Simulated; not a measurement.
# O7SrAl2B2, r2SCAN: a self-consistent calculation at fixed positions

Program: an electronic-structure code (development build), plane waves with its own PAW datasets. The cell is strained, with displaced atoms. It was generated, and needn't be a real material.

## Input

Lengths are in Å, energies in eV and positions fractional. Keys for the starting density, mixing and convergence are left out.

```yaml
crystal:
  lattice:
    - [2.544118, 4.390977, 0.012651]
    - [-2.506236, 4.369105, 0.040121]
    - [-0.05732, -2.870453, 8.182795]
  atoms:
    - { symbol: O, position: [0.514515, 0.480574, 0.500455] }
    - { symbol: O, position: [0.316569, 0.956405, 0.797635] }
    - { symbol: O, position: [0.52376, 0.303759, 0.787352] }
    - { symbol: O, position: [0.952865, 0.513946, 0.797024] }
    - { symbol: O, position: [0.492256, 0.057477, 0.215768] }
    - { symbol: O, position: [0.040119, 0.672368, 0.221528] }
    - { symbol: O, position: [0.678988, 0.47555, 0.196567] }
    - { symbol: Sr, position: [0.999593, 0.009999, 0.014432] }
    - { symbol: Al, position: [0.571051, 0.576012, 0.710914] }
    - { symbol: Al, position: [0.426854, 0.431939, 0.291369] }
    - { symbol: B, position: [0.749161, 0.730562, 0.207039] }
    - { symbol: B, position: [0.257544, 0.268734, 0.790898] }
kpoints:
  mp_grid: { grid: [4, 4, 3], shift: [0.0, 0.0, 0.5] }
magnetization:
  spin_polarized: false
scf:
  occupations: { method: fermi_dirac }
  lower_state_search: "off"
hamiltonian:
  pseudopotentials: { kind: paw }
  xc: r2scan
basis:
  ecutwfc: 500
```

## Result

- Free energy: -8946.2821 eV per cell, -745.5235 eV per atom (its zero depends on the PAW datasets)
- Energy extrapolated to zero smearing: -8946.2821 eV per cell
- Valence electrons: 64
- k-points at the start of the run: 26
- Spin: not polarised

Electrons near each atom are the smooth valence density's integral over a sphere (radii in Å: O 0.95, Sr 1.40, Al 1.40, B 1.15). The spheres may overlap, only waves up to 11 Å⁻¹ are summed, and the values aren't ionic charges.

| Atom | Electrons |
|---|---|
| O 1 | 5.85 |
| O 2 | 5.89 |
| O 3 | 5.87 |
| O 4 | 5.92 |
| O 5 | 5.89 |
| O 6 | 6.02 |
| O 7 | 5.88 |
| Sr 8 | 7.96 |
| Al 9 | 4.16 |
| Al 10 | 4.51 |
| B 11 | 4.69 |
| B 12 | 4.45 |

Long-wave Fourier components of the smooth valence density, as its integral over the cell times exp(-iG·r), in electrons:

| h k l | d, Å | Re | Im |
|---|---|---|---|
| 0 0 1 | 8.200 | 11.7 | -0.82 |
| 1 0 0 | 4.321 | -5.98 | 1.23 |
| 0 1 0 | 4.303 | -6.10 | -2.20 |
| 1 1 -1 | 4.303 | -7.00 | -1.02 |
| 1 1 0 | 4.142 | 2.97 | 0.61 |
| 1 0 -1 | 4.140 | 3.07 | 0.69 |
| 0 0 2 | 4.100 | -20.4 | -0.17 |
| 0 1 -1 | 4.088 | 3.12 | -0.27 |
| 0 1 1 | 3.582 | 16.1 | 0.00 |
| 1 0 1 | 3.568 | 16.7 | -0.56 |
| 1 1 -2 | 3.547 | 17.5 | 0.48 |
| 1 1 1 | 3.291 | 2.16 | -1.73 |
| 1 0 -2 | 3.282 | -0.37 | 0.20 |
| 0 1 -2 | 3.238 | 1.69 | -0.33 |

This state isn't known to be the ground state.
